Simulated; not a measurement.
# Nb2S4, r2SCAN: a self-consistent calculation at fixed positions

Program: an electronic-structure code (development build), plane waves with its own PAW datasets. The cell is strained, with displaced atoms. It was generated, and needn't be a real material.

## Input

Lengths are in Å, energies in eV and positions fractional. Keys for the starting density, mixing and convergence are left out.

```yaml
crystal:
  lattice:
    - [4.913722, 2.695319, -0.085632]
    - [1.615772, -2.656469, 0.000336]
    - [-1.819309, 0.157502, -21.690206]
  atoms:
    - { symbol: Nb, position: [0.446499, 0.654241, 0.003468] }
    - { symbol: Nb, position: [0.945311, 0.181647, 0.999882] }
    - { symbol: S, position: [0.069971, 0.608959, 0.928375] }
    - { symbol: S, position: [0.564504, 0.051037, 0.907478] }
    - { symbol: S, position: [0.163301, 0.638323, 0.064325] }
    - { symbol: S, position: [0.659791, 0.140025, 0.067175] }
kpoints:
  mp_grid: { grid: [3, 6, 1], shift: [0.0, 0.5, 0.5] }
magnetization:
  spin_polarized: false
scf:
  occupations: { method: fermi_dirac }
  lower_state_search: "off"
hamiltonian:
  pseudopotentials: { kind: paw }
  xc: r2scan
basis:
  ecutwfc: 500
```

## Result

- Free energy: -12754.5440 eV per cell, -2125.7573 eV per atom (its zero depends on the PAW datasets)
- Energy extrapolated to zero smearing: -12754.4718 eV per cell
- Valence electrons: 50
- k-points at the start of the run: 9
- Spin: not polarised

Electrons near each atom are the smooth valence density's integral over a sphere (radii in Å: Nb 1.40, S 1.32). The spheres may overlap, only waves up to 11 Å⁻¹ are summed, and the values aren't ionic charges.

| Atom | Electrons |
|---|---|
| Nb 1 | 11.80 |
| Nb 2 | 11.93 |
| S 3 | 5.57 |
| S 4 | 5.14 |
| S 5 | 5.85 |
| S 6 | 5.75 |

Long-wave Fourier components of the smooth valence density, as the integral over the cell of the density times exp(-iG·r), in electrons:

| h k l | d, Å | Re | Im |
|---|---|---|---|
| 0 0 1 | 21.710 | 46.7 | 0.83 |
| 0 0 2 | 10.855 | 37.8 | 0.81 |
| 0 0 3 | 7.237 | 26.3 | -0.34 |
| 1 0 0 | 5.592 | -0.17 | -0.14 |
| 1 0 -1 | 5.485 | 0.32 | -0.05 |
| 0 0 4 | 5.428 | 15.7 | -2.23 |
| 1 0 1 | 5.348 | -0.02 | -0.47 |
| 1 0 -2 | 5.081 | 1.10 | -0.52 |
| 1 0 2 | 4.868 | 0.67 | -0.57 |
| 1 0 -3 | 4.542 | 1.66 | -1.47 |
| 0 0 5 | 4.342 | 8.17 | -4.01 |
| 1 0 3 | 4.316 | 1.47 | -0.14 |
| 1 0 -4 | 4.001 | 1.60 | -2.46 |
| 1 0 4 | 3.796 | 1.85 | 0.79 |

This state isn't known to be the ground state.
